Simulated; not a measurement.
# BeSe, r2SCAN: a self-consistent calculation at fixed positions

Program: an electronic-structure code (development build), plane waves with its own PAW datasets. The cell is a known structure type with other elements put in, then strained and with its atoms displaced. It was generated, and needn't be a real material.

## Input

Lengths are in Å, energies in eV and positions fractional. Keys for the starting density, mixing and convergence are left out.

```yaml
crystal:
  lattice:
    - [-0.037917, 2.45945, 2.429586]
    - [2.532833, -0.024446, 2.416115]
    - [2.489519, 2.402666, 0.018868]
  atoms:
    - { symbol: Be, position: [0.014478, 0.989261, 0.005688] }
    - { symbol: Se, position: [0.224467, 0.24839, 0.260769] }
kpoints:
  mp_grid: { grid: [6, 6, 6], shift: [0.5, 0.5, 0.0] }
magnetization:
  spin_polarized: false
scf:
  occupations: { method: fermi_dirac }
  lower_state_search: "off"
hamiltonian:
  pseudopotentials: { kind: paw }
  xc: r2scan
basis:
  ecutwfc: 500
```

## Result

- Free energy: -5573.0441 eV per cell, -2786.5221 eV per atom (its zero depends on the PAW datasets)
- Energy extrapolated to zero smearing: -5573.0441 eV per cell
- Valence electrons: 18
- k-points at the start of the run: 108
- Spin: not polarised

Electrons near each atom are the smooth valence density's integral over a sphere (radii in Å: Be 1.31, Se 1.40). The spheres may overlap, only waves up to 11 Å⁻¹ are summed, and the values aren't ionic charges.

| Atom | Electrons |
|---|---|
| Be 1 | 2.59 |
| Se 2 | 15.47 |

Long-wave Fourier components of the smooth valence density, as the integral over the cell of the density times exp(-iG·r), in electrons:

| h k l | d, Å | Re | Im |
|---|---|---|---|
| 1 0 0 | 2.882 | 2.24 | -10.6 |
| 0 1 0 | 2.861 | 0.63 | -10.6 |
| 1 1 1 | 2.826 | -0.58 | 10.5 |
| 0 0 1 | 2.796 | -0.22 | -10.4 |
| 0 1 1 | 2.529 | -9.34 | 0.58 |
| 1 0 1 | 2.442 | -9.07 | -0.91 |
| 1 1 0 | 2.413 | -8.89 | -1.61 |
| 1 -1 0 | 1.786 | 6.82 | 1.02 |
| 1 2 1 | 1.748 | 6.62 | 0.75 |
| 1 0 -1 | 1.744 | 6.53 | 1.50 |
| 1 1 2 | 1.729 | 6.56 | 0.24 |
| 2 1 1 | 1.728 | 6.39 | 1.71 |
| 0 1 -1 | 1.705 | 6.46 | 0.50 |
| 1 -1 -1 | 1.528 | -1.34 | 5.53 |

This state isn't known to be the ground state.
